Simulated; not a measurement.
# F6NaTl2RhFe, r2SCAN: a self-consistent calculation at fixed positions

Program: an electronic-structure code (development build), plane waves with its own PAW datasets. The cell is a crystal's, with a point defect. It was generated, and needn't be a real material.

## Input

Lengths are in Å, energies in eV and positions fractional. Keys for the starting density, mixing and convergence are left out.

```yaml
crystal:
  lattice:
    - [0.039273, 4.483083, 4.323013]
    - [4.300878, -0.066074, 4.42836]
    - [4.044915, 4.332467, 0.189889]
  atoms:
    - { symbol: F, position: [0.755062, 0.228265, 0.251075] }
    - { symbol: F, position: [0.260529, 0.763518, 0.231] }
    - { symbol: F, position: [0.222644, 0.766553, 0.762323] }
    - { symbol: F, position: [0.756928, 0.243264, 0.753187] }
    - { symbol: F, position: [0.237546, 0.213682, 0.781115] }
    - { symbol: F, position: [0.783155, 0.755148, 0.255423] }
    - { symbol: Na, position: [0.507231, 0.476802, 0.501089] }
    - { symbol: Tl, position: [0.241111, 0.232566, 0.278009] }
    - { symbol: Tl, position: [0.754791, 0.739583, 0.7691] }
    - { symbol: Rh, position: [0.025882, 0.96545, 0.031623] }
    - { symbol: Fe, position: [0.44047, 0.547798, 0.897328] }
kpoints:
  mp_grid: { grid: [4, 4, 4], shift: [0.0, 0.0, 0.5] }
magnetization:
  spin_polarized: false
scf:
  occupations: { method: methfessel_paxton, width: 0.0789 }
  lower_state_search: "off"
hamiltonian:
  pseudopotentials: { kind: paw }
  xc: r2scan
basis:
  ecutwfc: 500
```

## Result

- Free energy: -40161.6956 eV per cell, -3651.0632 eV per atom (its zero depends on the PAW datasets)
- Energy extrapolated to zero smearing: -40161.6957 eV per cell
- Valence electrons: 110
- k-points at the start of the run: 32
- Spin: not polarised

Electrons near each atom are the smooth valence density's integral over a sphere (radii in Å: F 0.96, Na 1.40, Tl 1.40, Rh 1.40, Fe 1.40). The spheres may overlap, only waves up to 11 Å⁻¹ are summed, and the values aren't ionic charges.

| Atom | Electrons |
|---|---|
| F 1 | 6.73 |
| F 2 | 6.76 |
| F 3 | 6.93 |
| F 4 | 6.70 |
| F 5 | 6.73 |
| F 6 | 6.74 |
| Na 7 | 8.63 |
| Tl 8 | 11.29 |
| Tl 9 | 11.28 |
| Rh 10 | 16.66 |
| Fe 11 | 17.05 |

Long-wave Fourier components of the smooth valence density, as its integral over the cell times exp(-iG·r), in electrons:

| h k l | d, Å | Re | Im |
|---|---|---|---|
| 0 1 0 | 5.119 | -2.92 | 6.15 |
| 1 1 1 | 5.013 | 18.9 | 6.25 |
| 1 0 0 | 4.939 | -3.16 | -6.91 |
| 0 0 1 | 4.716 | 18.5 | 5.54 |
| 1 0 1 | 4.436 | 6.67 | -16.0 |
| 1 1 0 | 4.272 | 28.3 | 0.38 |
| 0 1 1 | 4.142 | 2.39 | -1.66 |
| 2 1 1 | 3.112 | 15.5 | -10.2 |
| 1 -1 0 | 3.108 | 29.4 | -1.01 |
| 1 2 1 | 3.085 | 10.5 | -3.12 |
| 0 1 -1 | 3.044 | 12.7 | 17.1 |
| 1 1 2 | 2.952 | 21.2 | 3.22 |
| 1 0 -1 | 2.874 | 8.66 | 2.34 |
| 1 -1 1 | 2.690 | 5.83 | 6.53 |

This state isn't known to be the ground state.
